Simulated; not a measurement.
# CrKS2F8, a composed functional: a self-consistent calculation at fixed positions

Program: an electronic-structure code (development build), plane waves with its own PAW datasets. The cell is a known structure type with other elements put in, at an estimated volume. It was generated, and needn't be a real material.

## Input

Lengths are in Å, energies in eV and positions fractional. Keys for the starting density, mixing and convergence are left out.

```yaml
crystal:
  lattice:
    - [4.24981212, 2.69172146, 0.0]
    - [4.24981212, -2.69172146, 0.0]
    - [0.69545719, 0.0, -8.16239284]
  atoms:
    - { symbol: Cr, position: [0.0, 0.0, 0.0] }
    - { symbol: K, position: [0.0, 0.0, 0.5] }
    - { symbol: S, position: [0.37, 0.37, 0.798] }
    - { symbol: S, position: [0.63, 0.63, 0.202] }
    - { symbol: F, position: [0.2369, 0.2369, 0.9372] }
    - { symbol: F, position: [0.7631, 0.7631, 0.0628] }
    - { symbol: F, position: [0.3124, 0.3124, 0.63] }
    - { symbol: F, position: [0.6876, 0.6876, 0.37] }
    - { symbol: F, position: [0.7071, 0.2411, 0.819] }
    - { symbol: F, position: [0.7589, 0.2929, 0.181] }
    - { symbol: F, position: [0.2929, 0.7589, 0.181] }
    - { symbol: F, position: [0.2411, 0.7071, 0.819] }
kpoints:
  mp_grid: { grid: [4, 4, 3], shift: [0.5, 0.5, 0.0] }
magnetization:
  spin_polarized: false
scf:
  occupations: { method: fermi_dirac }
  lower_state_search: "off"
hamiltonian:
  pseudopotentials: { kind: paw }
  xc:
    exchange: { pbe: { weight: 1.0, kappa: 0.838, mu: 0.1178 } }
    correlation: lyp
basis:
  ecutwfc: 420
```

## Result

- Free energy: -12990.4531 eV per cell, -1082.5378 eV per atom (its zero depends on the PAW datasets)
- Energy extrapolated to zero smearing: -12990.2714 eV per cell
- Valence electrons: 91
- k-points at the start of the run: 16
- Spin: not polarised

Electrons near each atom are the smooth valence density's integral over a sphere (radii in Å: Cr 1.40, K 1.40, S 1.32, F 0.96). The spheres may overlap, only waves up to 11 Å⁻¹ are summed, and the values aren't ionic charges.

| Atom | Electrons |
|---|---|
| Cr 1 | 13.70 |
| K 2 | 7.80 |
| S 3 | 9.60 |
| S 4 | 9.60 |
| F 5 | 6.90 |
| F 6 | 6.90 |
| F 7 | 6.89 |
| F 8 | 6.89 |
| F 9 | 6.88 |
| F 10 | 6.88 |
| F 11 | 6.88 |
| F 12 | 6.88 |

Long-wave Fourier components of the smooth valence density, as its integral over the cell times exp(-iG·r), in electrons:

| h k l | d, Å | Re | Im |
|---|---|---|---|
| 0 0 1 | 8.162 | 22.7 | 0.00 |
| 0 1 0 | 4.543 | 6.57 | 0.00 |
| 1 0 0 | 4.543 | 6.57 | 0.00 |
| 1 1 0 | 4.234 | 19.6 | 0.00 |
| 0 0 2 | 4.081 | 3.64 | 0.00 |
| 0 1 1 | 4.049 | 24.5 | 0.00 |
| 1 0 1 | 4.049 | 24.5 | 0.00 |
| 1 1 1 | 3.896 | -9.51 | 0.00 |
| 0 1 -1 | 3.895 | -11.1 | 0.00 |
| 1 0 -1 | 3.895 | -11.1 | 0.00 |
| 1 1 -1 | 3.635 | 26.8 | 0.00 |
| 0 1 2 | 3.107 | 20.1 | 0.00 |
| 1 0 2 | 3.107 | 20.1 | 0.00 |
| 1 1 2 | 3.072 | -4.61 | 0.00 |

This state isn't known to be the ground state.
